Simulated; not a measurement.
# Si2Ni2Pr, PBE: a self-consistent calculation at fixed positions

Program: an electronic-structure code (development build), plane waves with its own PAW datasets. The cell is strained, with displaced atoms. It was generated, and needn't be a real material.

## Input

Lengths are in Å, energies in eV and positions fractional. Keys for the starting density, mixing and convergence are left out.

```yaml
crystal:
  lattice:
    - [0.00869, 4.001438, -0.01237]
    - [3.978365, 0.00869, 0.009749]
    - [1.981933, 2.019776, -4.74933]
  atoms:
    - { symbol: Si, position: [0.380373, 0.33513, 0.267248] }
    - { symbol: Si, position: [0.632288, 0.594451, 0.745288] }
    - { symbol: Ni, position: [0.230777, 0.785355, 0.483088] }
    - { symbol: Ni, position: [0.777764, 0.278999, 0.469564] }
    - { symbol: Pr, position: [0.999491, 0.016906, 0.012071] }
kpoints:
  mp_grid: { grid: [5, 5, 4], shift: [0.5, 0.0, 0.0] }
magnetization:
  spin_polarized: false
scf:
  occupations: { method: fermi_dirac }
  lower_state_search: "off"
hamiltonian:
  pseudopotentials: { kind: paw }
  xc: pbe
basis:
  ecutwfc: 420
```

## Result

- Free energy: -19888.5722 eV per cell, -3977.7144 eV per atom (its zero depends on the PAW datasets)
- Energy extrapolated to zero smearing: -19888.3763 eV per cell
- Valence electrons: 57
- k-points at the start of the run: 51
- Spin: not polarised

Electrons near each atom are the smooth valence density's integral over a sphere (radii in Å: Si 1.40, Ni 1.38, Pr 1.40). The spheres may overlap, only waves up to 11 Å⁻¹ are summed, and the values aren't ionic charges.

| Atom | Electrons |
|---|---|
| Si 1 | 4.14 |
| Si 2 | 3.70 |
| Ni 3 | 18.11 |
| Ni 4 | 18.09 |
| Pr 5 | 10.51 |

Long-wave Fourier components of the smooth valence density, as its integral over the cell times exp(-iG·r), in electrons:

| h k l | d, Å | Re | Im |
|---|---|---|---|
| 0 0 1 | 4.748 | -22.9 | -5.42 |
| 1 0 1 | 3.696 | 1.78 | -0.71 |
| 1 0 0 | 3.679 | 9.13 | 0.00 |
| 0 1 0 | 3.676 | 5.41 | -1.46 |
| 0 1 1 | 3.663 | 2.86 | -1.67 |
| 1 1 1 | 2.827 | -19.6 | 1.52 |
| 1 -1 0 | 2.815 | -19.0 | -4.54 |
| 1 0 2 | 2.490 | 6.34 | -0.29 |
| 0 1 -1 | 2.483 | 5.31 | -0.08 |
| 1 0 -1 | 2.475 | 0.21 | 1.12 |
| 0 1 2 | 2.471 | 7.19 | -0.62 |
| 1 1 2 | 2.430 | 27.7 | 0.66 |
| 1 -1 1 | 2.430 | 26.4 | 7.84 |
| 1 1 0 | 2.428 | 27.1 | -5.86 |

This state isn't known to be the ground state.
